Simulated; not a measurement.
# N6Ho3Li6, r2SCAN: a self-consistent calculation at fixed positions

Program: an electronic-structure code (development build), plane waves with its own PAW datasets. The cell is a known structure type with other elements put in, at an estimated volume. It was generated, and needn't be a real material.

## Input

Lengths are in Å, energies in eV and positions fractional. Keys for the starting density, mixing and convergence are left out.

```yaml
crystal:
  lattice:
    - [3.126097, 5.414559, 0.0]
    - [-3.126097, 5.414559, 0.0]
    - [0.0, 0.0, 5.420588]
  atoms:
    - { symbol: "N", position: [0.34, 0.67, 0.27] }
    - { symbol: "N", position: [0.99, 0.34, 0.27] }
    - { symbol: "N", position: [0.67, 0.99, 0.27] }
    - { symbol: "N", position: [0.66, 0.33, 0.73] }
    - { symbol: "N", position: [0.01, 0.66, 0.73] }
    - { symbol: "N", position: [0.33, 0.01, 0.73] }
    - { symbol: Ho, position: [0.0, 0.0, 0.0] }
    - { symbol: Ho, position: [0.3333, 0.3334, 0.02] }
    - { symbol: Ho, position: [0.6667, 0.6666, 0.98] }
    - { symbol: Li, position: [0.35, 0.68, 0.63] }
    - { symbol: Li, position: [0.97, 0.35, 0.63] }
    - { symbol: Li, position: [0.68, 0.97, 0.63] }
    - { symbol: Li, position: [0.65, 0.32, 0.37] }
    - { symbol: Li, position: [0.03, 0.65, 0.37] }
    - { symbol: Li, position: [0.32, 0.03, 0.37] }
kpoints:
  mp_grid: { grid: [4, 4, 4], shift: [0.0, 0.0, 0.5] }
magnetization:
  spin_polarized: false
scf:
  occupations: { method: gaussian, width: 0.0125 }
  lower_state_search: standard
hamiltonian:
  pseudopotentials: { kind: paw }
  xc: r2scan
basis:
  ecutwfc: 500
```

## Result

- Free energy: -37532.3476 eV per cell, -2502.1565 eV per atom (its zero depends on the PAW datasets)
- Valence electrons: 111
- Spin: not polarised

Electrons near each atom are the smooth valence density's integral over a sphere (radii in Å: N 1.02, Ho 1.40, Li 1.40). The spheres may overlap, only waves up to 11 Å⁻¹ are summed, and the values aren't ionic charges.

| Atom | Electrons |
|---|---|
| N 1 | 4.69 |
| N 2 | 4.69 |
| N 3 | 4.69 |
| N 4 | 4.68 |
| N 5 | 4.69 |
| N 6 | 4.68 |
| Ho 7 | 18.84 |
| Ho 8 | 18.87 |
| Ho 9 | 18.87 |
| Li 10 | 3.47 |
| Li 11 | 3.47 |
| Li 12 | 3.47 |
| Li 13 | 3.47 |
| Li 14 | 3.46 |
| Li 15 | 3.47 |

Long-wave Fourier components of the smooth valence density, as its integral over the cell times exp(-iG·r), in electrons:

| h k l | d, Å | Re | Im |
|---|---|---|---|
| 0 0 1 | 5.421 | 39.4 | 0.00 |
| 1 1 0 | 5.415 | -0.34 | 0.00 |
| 0 1 0 | 5.415 | -0.35 | 0.00 |
| 1 0 0 | 5.415 | -0.33 | 0.00 |
| 1 1 1 | 3.831 | 3.70 | 0.00 |
| 1 1 -1 | 3.831 | -3.23 | 0.00 |
| 0 1 1 | 3.831 | -3.26 | -0.01 |
| 0 1 -1 | 3.831 | 3.69 | 0.00 |
| 1 0 1 | 3.831 | -3.23 | 0.01 |
| 1 0 -1 | 3.831 | 3.70 | -0.01 |
| 1 2 0 | 3.126 | 25.1 | 0.00 |
| 2 1 0 | 3.126 | 25.1 | 0.00 |
| 1 -1 0 | 3.126 | 25.1 | 0.00 |
| 0 0 2 | 2.710 | 17.9 | 0.01 |

This state isn't known to be the ground state.
